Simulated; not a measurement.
# Ni2In4S8, LDA: a self-consistent calculation at fixed positions

Program: an electronic-structure code (development build), plane waves with its own PAW datasets. The cell is a known structure type with other elements put in, at an estimated volume. It was generated, and needn't be a real material.

## Input

Lengths are in Å, energies in eV and positions fractional. Keys for the starting density, mixing and convergence are left out.

```yaml
crystal:
  lattice:
    - [0.0, 5.24058636, 5.24058636]
    - [5.24058636, 0.0, 5.24058636]
    - [5.24058636, 5.24058636, 0.0]
  atoms:
    - { symbol: Ni, position: [0.0, 0.0, 0.0] }
    - { symbol: Ni, position: [0.25, 0.25, 0.25] }
    - { symbol: In, position: [0.625, 0.625, 0.625] }
    - { symbol: In, position: [0.125, 0.625, 0.625] }
    - { symbol: In, position: [0.625, 0.625, 0.125] }
    - { symbol: In, position: [0.625, 0.125, 0.625] }
    - { symbol: S, position: [0.386, 0.386, 0.386] }
    - { symbol: S, position: [0.408, 0.864, 0.864] }
    - { symbol: S, position: [0.386, 0.386, 0.842] }
    - { symbol: S, position: [0.864, 0.408, 0.864] }
    - { symbol: S, position: [0.842, 0.386, 0.386] }
    - { symbol: S, position: [0.864, 0.864, 0.864] }
    - { symbol: S, position: [0.386, 0.842, 0.386] }
    - { symbol: S, position: [0.864, 0.864, 0.408] }
kpoints:
  mp_grid: { grid: [3, 3, 3], shift: [0.0, 0.0, 0.0] }
magnetization:
  spin_polarized: false
scf:
  occupations: { method: fermi_dirac }
  lower_state_search: "off"
hamiltonian:
  pseudopotentials: { kind: paw }
  xc: lda
basis:
  ecutwfc: 420
```

## Result

- Free energy: -40335.1704 eV per cell, -2881.0836 eV per atom (its zero depends on the PAW datasets)
- Energy extrapolated to zero smearing: -40334.9354 eV per cell
- Valence electrons: 136
- k-points at the start of the run: 4
- Spin: not polarised

Electrons near each atom are the smooth valence density's integral over a sphere (radii in Å: Ni 1.38, In 1.40, S 1.32). The spheres may overlap, only waves up to 11 Å⁻¹ are summed, and the values aren't ionic charges.

| Atom | Electrons |
|---|---|
| Ni 1 | 17.18 |
| Ni 2 | 17.18 |
| In 3 | 11.72 |
| In 4 | 11.72 |
| In 5 | 11.72 |
| In 6 | 11.72 |
| S 7 | 5.38 |
| S 8 | 5.38 |
| S 9 | 5.38 |
| S 10 | 5.38 |
| S 11 | 5.38 |
| S 12 | 5.38 |
| S 13 | 5.38 |
| S 14 | 5.38 |

Long-wave Fourier components of the smooth valence density, as its integral over the cell times exp(-iG·r), in electrons:

| h k l | d, Å | Re | Im |
|---|---|---|---|
| 0 1 0 | 6.051 | -1.85 | 1.85 |
| 1 0 0 | 6.051 | -1.85 | 1.85 |
| 1 1 1 | 6.051 | -1.85 | -1.85 |
| 0 0 1 | 6.051 | -1.85 | 1.85 |
| 1 -1 0 | 3.706 | 30.0 | 0.00 |
| 1 2 1 | 3.706 | 30.0 | 0.00 |
| 2 1 1 | 3.706 | 30.0 | 0.00 |
| 0 1 -1 | 3.706 | 30.0 | 0.00 |
| 1 0 -1 | 3.706 | 30.0 | 0.00 |
| 1 1 2 | 3.706 | 30.0 | 0.00 |
| 0 2 1 | 3.160 | 24.4 | 24.4 |
| 1 2 2 | 3.160 | 24.4 | -24.4 |
| 1 -1 1 | 3.160 | 24.4 | -24.4 |
| 1 -1 -1 | 3.160 | 24.4 | 24.4 |

This state isn't known to be the ground state.
